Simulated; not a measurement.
# CuSmO2, PBE +U with spin-orbit coupling: a self-consistent calculation at fixed positions

Program: an electronic-structure code (development build), plane waves with its own PAW datasets. The cell is strained, with displaced atoms. It was generated, and needn't be a real material.

## Input

Lengths are in Å, energies in eV and positions fractional. Keys for the starting density, mixing and convergence are left out.

```yaml
crystal:
  lattice:
    - [1.830186, 3.165621, -0.01475]
    - [-1.831955, 3.166642, 0.0029]
    - [-0.026865, -2.121397, 5.724305]
  atoms:
    - { symbol: Cu, position: [0.940196, 0.078924, 0.002916] }
    - { symbol: Sm, position: [0.442263, 0.533956, 0.506837] }
    - { symbol: O, position: [0.087308, 0.149688, 0.363763] }
    - { symbol: O, position: [0.829791, 0.918419, 0.712533] }
kpoints:
  mp_grid: { grid: [6, 6, 3], shift: [0.5, 0.0, 0.0] }
magnetization:
  noncollinear: true
  spin_orbit: true
scf:
  occupations: { method: methfessel_paxton, width: 0.0191 }
hamiltonian:
  pseudopotentials: { kind: paw_fr }
  xc: pbe
  hubbard:
    projectors: all-electron-ortho-atomic
    sites: [{ species: Sm, l: f, u_eff: 2.26 }]
basis:
  ecutwfc: 420
```

## Result

- Free energy: -16011.9691 eV per cell, -4002.9923 eV per atom (its zero depends on the PAW datasets)
- Energy extrapolated to zero smearing: -16011.9692 eV per cell
- Valence electrons: 47
- k-points at the start of the run: 54
- Spin: spinor wavefunctions, with every site's spin moment under 0.01 μB

Electrons near each atom are the smooth valence density's integral over a sphere (radii in Å: Cu 1.40, Sm 1.40, O 0.95). The spheres may overlap, only waves up to 11 Å⁻¹ are summed, and the values aren't ionic charges.

| Atom | Electrons |
|---|---|
| Cu 1 | 19.04 |
| Sm 2 | 13.79 |
| O 3 | 5.71 |
| O 4 | 5.77 |

Eigenvalues of the Hubbard occupation matrices (spin and orbital together):

- Sm 2 4f: 0.01 0.01 0.02 0.02 0.03 0.03 0.05 0.05 0.57 0.57 0.99 0.99 1.00 1.00

Long-wave Fourier components of the smooth valence density, as its integral over the cell times exp(-iG·r), in electrons:

| h k l | d, Å | Re | Im |
|---|---|---|---|
| 0 0 1 | 5.720 | -0.56 | 1.49 |
| 0 1 0 | 3.122 | 11.0 | -6.60 |
| 1 1 -1 | 3.116 | 13.6 | -0.91 |
| 1 0 0 | 3.111 | 11.5 | 3.86 |
| 1 0 -1 | 2.983 | 23.9 | 10.4 |
| 0 1 -1 | 2.968 | 23.5 | -8.01 |
| 1 1 0 | 2.967 | 23.1 | -0.45 |
| 0 0 2 | 2.860 | 18.1 | 1.14 |
| 0 1 1 | 2.558 | 12.0 | -5.18 |
| 1 1 -2 | 2.552 | 14.7 | -2.77 |
| 1 0 1 | 2.537 | 11.8 | 6.80 |
| 1 0 -2 | 2.340 | 0.36 | -2.64 |
| 1 1 1 | 2.323 | -0.37 | -1.19 |
| 0 1 -2 | 2.322 | -1.96 | -6.65 |

A later search on this cell and these settings reached a state 1007 meV per atom lower, so the state above isn't the ground state. An open f shell has many self-consistent states, and a run often ends in a higher one.
